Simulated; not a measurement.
# Pt4Si4Gd2, PBE: a self-consistent calculation at fixed positions

Program: an electronic-structure code (development build), plane waves with its own PAW datasets. The cell is strained, with displaced atoms. It was generated, and needn't be a real material.

## Input

Lengths are in Å, energies in eV and positions fractional. Keys for the starting density, mixing and convergence are left out.

```yaml
crystal:
  lattice:
    - [4.236337, -0.06373, -0.002072]
    - [-0.06373, 4.243189, -0.046856]
    - [-0.00486, -0.10992, 9.685079]
  atoms:
    - { symbol: Pt, position: [0.985927, 0.981011, 0.998782] }
    - { symbol: Pt, position: [0.518306, 0.471401, 0.0144] }
    - { symbol: Si, position: [0.982569, 0.006222, 0.498645] }
    - { symbol: Si, position: [0.49574, 0.472099, 0.492644] }
    - { symbol: Pt, position: [0.001683, 0.503769, 0.377748] }
    - { symbol: Pt, position: [0.46968, 0.009872, 0.62835] }
    - { symbol: Si, position: [0.003311, 0.528979, 0.142923] }
    - { symbol: Si, position: [0.509211, 0.9913, 0.868319] }
    - { symbol: Gd, position: [0.999508, 0.497902, 0.745262] }
    - { symbol: Gd, position: [0.51544, 0.000826, 0.250446] }
kpoints:
  mp_grid: { grid: [4, 4, 2], shift: [0.5, 0.0, 0.5] }
magnetization:
  spin_polarized: false
scf:
  occupations: { method: fermi_dirac }
  lower_state_search: "off"
hamiltonian:
  pseudopotentials: { kind: paw }
  xc: pbe
basis:
  ecutwfc: 420
```

## Result

- Free energy: -71295.9968 eV per cell, -7129.5997 eV per atom (its zero depends on the PAW datasets)
- Energy extrapolated to zero smearing: -71295.1198 eV per cell
- Valence electrons: 124
- k-points at the start of the run: 16
- Spin: not polarised

Electrons near each atom are the smooth valence density's integral over a sphere (radii in Å: Pt 1.40, Si 1.40, Gd 1.40). The spheres may overlap, only waves up to 11 Å⁻¹ are summed, and the values aren't ionic charges.

| Atom | Electrons |
|---|---|
| Pt 1 | 17.17 |
| Pt 2 | 17.16 |
| Si 3 | 3.74 |
| Si 4 | 3.76 |
| Pt 5 | 17.47 |
| Pt 6 | 17.35 |
| Si 7 | 3.93 |
| Si 8 | 3.82 |
| Gd 9 | 15.84 |
| Gd 10 | 15.88 |

Long-wave Fourier components of the smooth valence density, as its integral over the cell times exp(-iG·r), in electrons:

| h k l | d, Å | Re | Im |
|---|---|---|---|
| 0 0 1 | 9.683 | 6.97 | -1.32 |
| 0 0 2 | 4.842 | 4.64 | -2.88 |
| 0 1 0 | 4.241 | 0.18 | -1.55 |
| 1 0 0 | 4.235 | 0.33 | 1.63 |
| 0 1 -1 | 3.917 | 0.11 | 2.78 |
| 1 0 -1 | 3.882 | -3.79 | -0.89 |
| 1 0 1 | 3.878 | 2.06 | 9.71 |
| 0 1 1 | 3.853 | 1.83 | -2.26 |
| 0 0 3 | 3.228 | 35.5 | -3.71 |
| 0 1 -2 | 3.226 | 0.81 | 16.9 |
| 1 0 -2 | 3.190 | 2.83 | -20.3 |
| 1 0 2 | 3.185 | -1.06 | 23.0 |
| 0 1 2 | 3.155 | -1.63 | -18.2 |
| 1 -1 0 | 3.043 | -21.3 | -5.45 |

This state isn't known to be the ground state.
